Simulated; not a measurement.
# YB2Be4S4, r2SCAN: a self-consistent calculation at fixed positions

Program: an electronic-structure code (development build), plane waves with its own PAW datasets. The cell is a stack of two films. It was generated, and needn't be a real material.

## Input

Lengths are in Å, energies in eV and positions fractional. Keys for the starting density, mixing and convergence are left out.

```yaml
crystal:
  lattice:
    - [3.425935, -0.050333, 0.059667]
    - [1.756556, -2.964616, 0.073409]
    - [0.286143, -0.241305, 16.697854]
  atoms:
    - { symbol: "Y", position: [0.78206, 0.790316, 0.169645] }
    - { symbol: B, position: [0.173379, 0.067086, 0.050228] }
    - { symbol: B, position: [0.543737, 0.408697, 0.059235] }
    - { symbol: Be, position: [0.496799, 0.192168, 0.326542] }
    - { symbol: Be, position: [0.875629, 0.507609, 0.508127] }
    - { symbol: Be, position: [0.157426, 0.900399, 0.69972] }
    - { symbol: Be, position: [0.437629, 0.184304, 0.865782] }
    - { symbol: S, position: [0.894237, 0.447988, 0.359388] }
    - { symbol: S, position: [0.161514, 0.817696, 0.553862] }
    - { symbol: S, position: [0.458114, 0.169238, 0.718781] }
    - { symbol: S, position: [0.827986, 0.491903, 0.910928] }
kpoints:
  mp_grid: { grid: [6, 6, 1], shift: [0.0, 0.0, 0.0] }
magnetization:
  spin_polarized: false
scf:
  occupations: { method: fermi_dirac }
  lower_state_search: "off"
hamiltonian:
  pseudopotentials: { kind: paw }
  xc: r2scan
basis:
  ecutwfc: 500
```

## Result

- Free energy: -8174.1767 eV per cell, -743.1070 eV per atom (its zero depends on the PAW datasets)
- Energy extrapolated to zero smearing: -8174.1330 eV per cell
- Valence electrons: 49
- k-points at the start of the run: 20
- Spin: not polarised

Electrons near each atom are the smooth valence density's integral over a sphere (radii in Å: Y 1.40, B 1.15, Be 1.31, S 1.32). The spheres may overlap, only waves up to 11 Å⁻¹ are summed, and the values aren't ionic charges.

| Atom | Electrons |
|---|---|
| Y 1 | 8.97 |
| B 2 | 2.62 |
| B 3 | 2.70 |
| Be 4 | 2.48 |
| Be 5 | 2.09 |
| Be 6 | 2.62 |
| Be 7 | 2.18 |
| S 8 | 5.59 |
| S 9 | 5.53 |
| S 10 | 5.68 |
| S 11 | 5.50 |

Long-wave Fourier components of the smooth valence density, as its integral over the cell times exp(-iG·r), in electrons:

| h k l | d, Å | Re | Im |
|---|---|---|---|
| 0 0 1 | 16.685 | 3.15 | -3.40 |
| 0 0 2 | 8.343 | -1.28 | -5.14 |
| 0 0 3 | 5.562 | -2.28 | -0.62 |
| 0 0 4 | 4.171 | -4.95 | 2.54 |
| 0 0 5 | 3.337 | -3.69 | 10.7 |
| 1 1 0 | 2.996 | -5.64 | -0.51 |
| 1 1 1 | 2.971 | -3.28 | 2.77 |
| 0 1 0 | 2.938 | -1.04 | 2.20 |
| 1 1 -1 | 2.926 | -2.88 | -3.96 |
| 1 0 0 | 2.921 | 2.02 | 4.84 |
| 0 1 1 | 2.907 | 3.45 | 1.14 |
| 1 0 1 | 2.885 | 4.27 | 1.49 |
| 0 1 -1 | 2.879 | -5.00 | -1.56 |
| 1 0 -1 | 2.871 | -7.37 | 7.25 |

This state isn't known to be the ground state.
